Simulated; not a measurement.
# NbSe6AgP2, a composed functional: a self-consistent calculation at fixed positions

Program: an electronic-structure code (development build), plane waves with its own PAW datasets. The cell is a known structure type with other elements put in, at an estimated volume. It was generated, and needn't be a real material.

## Input

Lengths are in Å, energies in eV and positions fractional. Keys for the starting density, mixing and convergence are left out.

```yaml
crystal:
  lattice:
    - [6.456655, 0.0, 0.0]
    - [3.228328, -5.611472, 0.0]
    - [2.057526, 0.0, -6.806278]
  atoms:
    - { symbol: Nb, position: [0.327, 0.346, 0.0] }
    - { symbol: Se, position: [0.3872, 0.6594, 0.7402] }
    - { symbol: Se, position: [0.9534, 0.6594, 0.2598] }
    - { symbol: Ag, position: [0.668, 0.664, 0.0] }
    - { symbol: Se, position: [0.7231, 0.0476, 0.7484] }
    - { symbol: Se, position: [0.2293, 0.0476, 0.2516] }
    - { symbol: P, position: [0.0511, 0.0, 0.8354] }
    - { symbol: P, position: [0.9489, 0.0, 0.1646] }
    - { symbol: Se, position: [0.5641, 0.3214, 0.2547] }
    - { symbol: Se, position: [0.1145, 0.3214, 0.7453] }
kpoints:
  mp_grid: { grid: [4, 3, 3], shift: [0.0, 0.0, 0.5] }
magnetization:
  spin_polarized: false
scf:
  occupations: { method: fermi_dirac }
  lower_state_search: "off"
hamiltonian:
  pseudopotentials: { kind: paw }
  xc: { exchange: r2scan, correlation: pbe }
basis:
  ecutwfc: 500
```

## Result

- Free energy: -46553.6336 eV per cell, -4655.3634 eV per atom (its zero depends on the PAW datasets)
- Energy extrapolated to zero smearing: -46553.5091 eV per cell
- Valence electrons: 138
- k-points at the start of the run: 19
- Spin: not polarised

Electrons near each atom are the smooth valence density's integral over a sphere (radii in Å: Nb 1.40, Se 1.40, Ag 1.40, P 1.39). The spheres may overlap, only waves up to 11 Å⁻¹ are summed, and the values aren't ionic charges.

| Atom | Electrons |
|---|---|
| Nb 1 | 11.24 |
| Se 2 | 15.15 |
| Se 3 | 15.15 |
| Ag 4 | 17.86 |
| Se 5 | 15.12 |
| Se 6 | 15.12 |
| P 7 | 4.95 |
| P 8 | 4.95 |
| Se 9 | 15.09 |
| Se 10 | 15.09 |

Long-wave Fourier components of the smooth valence density, as its integral over the cell times exp(-iG·r), in electrons:

| h k l | d, Å | Re | Im |
|---|---|---|---|
| 0 0 1 | 6.806 | 29.6 | 0.00 |
| 0 1 0 | 5.612 | -7.84 | -4.21 |
| 1 0 0 | 5.414 | -6.44 | -3.55 |
| 1 1 0 | 5.414 | -6.44 | 3.55 |
| 1 0 1 | 4.883 | -7.55 | 1.12 |
| 1 1 1 | 4.883 | -7.55 | -1.12 |
| 0 1 1 | 4.330 | -9.21 | 5.08 |
| 0 1 -1 | 4.330 | -9.21 | 5.08 |
| 1 0 -1 | 3.794 | -10.2 | 9.81 |
| 1 1 -1 | 3.794 | -10.2 | -9.81 |
| 0 0 2 | 3.403 | -50.4 | 0.00 |
| 1 0 2 | 3.280 | -12.2 | 13.7 |
| 1 1 2 | 3.280 | -12.2 | -13.7 |
| 1 -1 0 | 3.200 | 22.4 | 0.25 |

This state isn't known to be the ground state.
